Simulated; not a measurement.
# K4B2As4, a composed functional: a self-consistent calculation at fixed positions

Program: an electronic-structure code (development build), plane waves with its own PAW datasets. The cell is a known structure type with other elements put in, at an estimated volume. It was generated, and needn't be a real material.

## Input

Lengths are in Å, energies in eV and positions fractional. Keys for the starting density, mixing and convergence are left out.

```yaml
crystal:
  lattice:
    - [0.0, 0.0, 6.025333]
    - [6.769114, -3.552788, 3.012667]
    - [6.769114, 3.552788, -3.012667]
  atoms:
    - { symbol: K, position: [0.3356, 0.0173, 0.6885] }
    - { symbol: K, position: [0.6644, 0.9827, 0.3115] }
    - { symbol: K, position: [0.1644, 0.6885, 0.0173] }
    - { symbol: K, position: [0.8356, 0.3115, 0.9827] }
    - { symbol: B, position: [0.25, 0.5, 0.5] }
    - { symbol: B, position: [0.75, 0.5, 0.5] }
    - { symbol: As, position: [0.3458, 0.7452, 0.4368] }
    - { symbol: As, position: [0.6542, 0.2548, 0.5632] }
    - { symbol: As, position: [0.1542, 0.4368, 0.7452] }
    - { symbol: As, position: [0.8458, 0.5632, 0.2548] }
kpoints:
  mp_grid: { grid: [4, 3, 3], shift: [0.0, 0.5, 0.5] }
magnetization:
  spin_polarized: false
scf:
  occupations: { method: cold, width: 0.0258 }
  lower_state_search: "off"
hamiltonian:
  pseudopotentials: { kind: paw }
  xc:
    exchange: { pbe: { weight: 1.0, kappa: 0.906, mu: 0.1345 } }
    correlation: { pbe: { weight: 1.0, beta: 0.0675 } }
basis:
  ecutwfc: 420
```

## Result

- Free energy: -25622.5217 eV per cell, -2562.2522 eV per atom (its zero depends on the PAW datasets)
- Energy extrapolated to zero smearing: -25622.5213 eV per cell
- Valence electrons: 102
- k-points at the start of the run: 14
- Spin: not polarised

Electrons near each atom are the smooth valence density's integral over a sphere (radii in Å: K 1.40, B 1.15, As 1.40). The spheres may overlap, only waves up to 11 Å⁻¹ are summed, and the values aren't ionic charges.

| Atom | Electrons |
|---|---|
| K 1 | 7.82 |
| K 2 | 7.82 |
| K 3 | 7.82 |
| K 4 | 7.82 |
| B 5 | 2.57 |
| B 6 | 2.57 |
| As 7 | 14.02 |
| As 8 | 14.02 |
| As 9 | 14.02 |
| As 10 | 14.02 |

Long-wave Fourier components of the smooth valence density, as its integral over the cell times exp(-iG·r), in electrons:

| h k l | d, Å | Re | Im |
|---|---|---|---|
| 0 1 1 | 6.769 | 19.6 | 0.00 |
| 0 1 0 | 6.292 | -21.6 | 0.00 |
| 0 0 1 | 6.292 | -21.6 | 0.00 |
| 0 2 1 | 3.809 | -11.1 | 0.00 |
| 0 1 2 | 3.809 | -11.1 | 0.00 |
| 1 0 -2 | 3.802 | -14.8 | 0.00 |
| 1 1 1 | 3.802 | -14.8 | 0.00 |
| 1 2 0 | 3.802 | 14.8 | 0.00 |
| 1 -1 -1 | 3.802 | 14.8 | 0.00 |
| 0 1 -1 | 3.553 | -23.8 | 0.00 |
| 0 2 2 | 3.385 | -44.2 | 0.00 |
| 0 2 0 | 3.146 | -0.79 | 0.00 |
| 0 0 2 | 3.146 | -0.79 | 0.00 |
| 2 1 -1 | 3.013 | 58.2 | 0.00 |

This state isn't known to be the ground state.
